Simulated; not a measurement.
# TaF3, PBE: a self-consistent calculation at fixed positions

Program: an electronic-structure code (development build), plane waves with its own PAW datasets. The cell is strained, with displaced atoms. It was generated, and needn't be a real material.

## Input

Lengths are in Å, energies in eV and positions fractional. Keys for the starting density, mixing and convergence are left out.

```yaml
crystal:
  lattice:
    - [3.984111, -0.014347, 0.025524]
    - [-0.014347, 3.930138, 0.003719]
    - [0.025524, 0.003719, 3.86613]
  atoms:
    - { symbol: Ta, position: [0.013504, 0.060355, 0.018215] }
    - { symbol: F, position: [0.49057, 0.981629, 0.953924] }
    - { symbol: F, position: [0.031883, 0.505725, 0.017232] }
    - { symbol: F, position: [0.008362, 0.084153, 0.55158] }
kpoints:
  mp_grid: { grid: [5, 5, 5], shift: [0.5, 0.5, 0.5] }
magnetization:
  spin_polarized: false
scf:
  occupations: { method: fermi_dirac, width: 0.1059 }
  lower_state_search: "off"
hamiltonian:
  pseudopotentials: { kind: paw }
  xc: pbe
basis:
  ecutwfc: 420
```

## Result

- Free energy: -12356.6091 eV per cell, -3089.1523 eV per atom (its zero depends on the PAW datasets)
- Energy extrapolated to zero smearing: -12356.5502 eV per cell
- Valence electrons: 34
- k-points at the start of the run: 63
- Spin: not polarised

Electrons near each atom are the smooth valence density's integral over a sphere (radii in Å: Ta 1.40, F 0.96). The spheres may overlap, only waves up to 11 Å⁻¹ are summed, and the values aren't ionic charges.

| Atom | Electrons |
|---|---|
| Ta 1 | 12.50 |
| F 2 | 6.80 |
| F 3 | 6.90 |
| F 4 | 6.88 |

Long-wave Fourier components of the smooth valence density, as its integral over the cell times exp(-iG·r), in electrons:

| h k l | d, Å | Re | Im |
|---|---|---|---|
| 1 0 0 | 3.984 | 14.3 | -2.61 |
| 0 1 0 | 3.930 | 13.1 | -5.24 |
| 0 0 1 | 3.866 | 14.3 | 2.03 |
| 1 -1 0 | 2.808 | 0.12 | 5.37 |
| 1 0 1 | 2.793 | 1.15 | -2.67 |
| 1 1 0 | 2.788 | -0.47 | -5.31 |
| 0 1 1 | 2.759 | 1.52 | 3.85 |
| 1 0 -1 | 2.756 | 1.08 | -0.52 |
| 0 1 -1 | 2.753 | 0.60 | -1.79 |
| 1 -1 1 | 2.280 | -8.73 | 0.33 |
| 1 1 1 | 2.272 | -7.26 | 0.55 |
| 1 -1 -1 | 2.264 | -7.68 | 0.36 |
| 1 1 -1 | 2.250 | -9.03 | 0.64 |
| 2 0 0 | 1.992 | 15.1 | -2.07 |

This state isn't known to be the ground state.
